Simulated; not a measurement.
# HoSe, PBE: a self-consistent calculation at fixed positions

Program: an electronic-structure code (development build), plane waves with its own PAW datasets. The cell is a known structure type with other elements put in, then strained and with its atoms displaced. It was generated, and needn't be a real material.

## Input

Lengths are in Å, energies in eV and positions fractional. Keys for the starting density, mixing and convergence are left out.

```yaml
crystal:
  lattice:
    - [-0.032048, 2.867284, 2.845463]
    - [2.813246, -0.002704, 2.81612]
    - [2.933244, 2.957938, -0.122702]
  atoms:
    - { symbol: Ho, position: [0.424658, 0.545453, 0.544903] }
    - { symbol: Se, position: [0.983591, 0.032466, 0.963235] }
kpoints:
  mp_grid: { grid: [5, 6, 5], shift: [0.5, 0.0, 0.5] }
magnetization:
  spin_polarized: false
scf:
  occupations: { method: fermi_dirac }
  lower_state_search: "off"
hamiltonian:
  pseudopotentials: { kind: paw }
  xc: pbe
basis:
  ecutwfc: 420
```

## Result

- Free energy: -16789.8056 eV per cell, -8394.9028 eV per atom (its zero depends on the PAW datasets)
- Energy extrapolated to zero smearing: -16789.4704 eV per cell
- Valence electrons: 37
- k-points at the start of the run: 76
- Spin: not polarised

Electrons near each atom are the smooth valence density's integral over a sphere (radii in Å: Ho 1.40, Se 1.40). The spheres may overlap, only waves up to 11 Å⁻¹ are summed, and the values aren't ionic charges.

| Atom | Electrons |
|---|---|
| Ho 1 | 19.05 |
| Se 2 | 15.25 |

Long-wave Fourier components of the smooth valence density, as its integral over the cell times exp(-iG·r), in electrons:

| h k l | d, Å | Re | Im |
|---|---|---|---|
| 0 0 1 | 3.475 | -2.68 | 6.92 |
| 1 0 0 | 3.334 | -1.34 | -5.46 |
| 0 1 0 | 3.288 | -2.52 | 1.73 |
| 1 1 1 | 3.284 | -2.90 | 2.88 |
| 1 0 1 | 2.912 | 23.3 | 6.06 |
| 1 1 0 | 2.888 | 23.7 | 1.40 |
| 0 1 1 | 2.885 | 21.8 | -6.83 |
| 1 0 -1 | 2.096 | 15.3 | 5.80 |
| 0 1 -1 | 2.083 | 17.3 | -3.45 |
| 1 1 2 | 2.080 | 16.8 | -0.78 |
| 1 -1 0 | 2.020 | 14.4 | 8.95 |
| 2 1 1 | 2.019 | 16.5 | 5.35 |
| 1 2 1 | 1.990 | 16.4 | -4.05 |
| 1 0 2 | 1.792 | -2.37 | 4.45 |

This state isn't known to be the ground state.
